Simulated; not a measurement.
# Pb3, a composed functional: a self-consistent calculation at fixed positions

Program: an electronic-structure code (development build), plane waves with its own PAW datasets. The cell is a crystal's, with a point defect. It was generated, and needn't be a real material.

## Input

Lengths are in Å, energies in eV and positions fractional. Keys for the starting density, mixing and convergence are left out.

```yaml
crystal:
  lattice:
    - [5.039367, 0.035171, 0.003976]
    - [0.035171, 5.107882, -0.043898]
    - [0.003976, -0.043898, 5.020436]
  atoms:
    - { symbol: Pb, position: [0.066273, 0.485275, 0.469915] }
    - { symbol: Pb, position: [0.515657, 0.042475, 0.489474] }
    - { symbol: Pb, position: [0.484421, 0.512164, 0.090032] }
kpoints:
  mp_grid: { grid: [4, 4, 4], shift: [0.5, 0.0, 0.0] }
magnetization:
  spin_polarized: false
scf:
  occupations: { method: fermi_dirac, width: 0.1475 }
  lower_state_search: "off"
hamiltonian:
  pseudopotentials: { kind: paw }
  xc:
    exchange: { pbe: { weight: 1.0, kappa: 0.905, mu: 0.2699 } }
    correlation: pbe
basis:
  ecutwfc: 420
```

## Result

- Free energy: -35984.5290 eV per cell, -11994.8430 eV per atom (its zero depends on the PAW datasets)
- Energy extrapolated to zero smearing: -35984.4495 eV per cell
- Valence electrons: 42
- k-points at the start of the run: 32
- Spin: not polarised

Electrons near each atom are the smooth valence density's integral over a sphere (radii in Å: Pb 1.40). The spheres may overlap, only waves up to 11 Å⁻¹ are summed, and the values aren't ionic charges.

| Atom | Electrons |
|---|---|
| Pb 1 | 11.98 |
| Pb 2 | 11.93 |
| Pb 3 | 11.99 |

Long-wave Fourier components of the smooth valence density, as its integral over the cell times exp(-iG·r), in electrons:

| h k l | d, Å | Re | Im |
|---|---|---|---|
| 0 1 0 | 5.107 | -11.3 | -3.05 |
| 1 0 0 | 5.039 | -11.7 | -4.37 |
| 0 0 1 | 5.020 | -12.3 | -8.54 |
| 1 1 0 | 3.612 | -7.76 | 6.14 |
| 0 1 -1 | 3.611 | -7.31 | -2.11 |
| 1 -1 0 | 3.562 | -7.58 | 4.30 |
| 1 0 1 | 3.559 | -7.58 | 5.64 |
| 1 0 -1 | 3.553 | -5.40 | -1.84 |
| 0 1 1 | 3.549 | -7.11 | 9.37 |
| 1 1 -1 | 2.947 | 19.1 | -2.59 |
| 1 -1 1 | 2.924 | 20.7 | -3.37 |
| 1 1 1 | 2.917 | 20.3 | -6.88 |
| 1 -1 -1 | 2.887 | 17.9 | 0.96 |
| 0 2 0 | 2.554 | 17.5 | -2.92 |

This state isn't known to be the ground state.
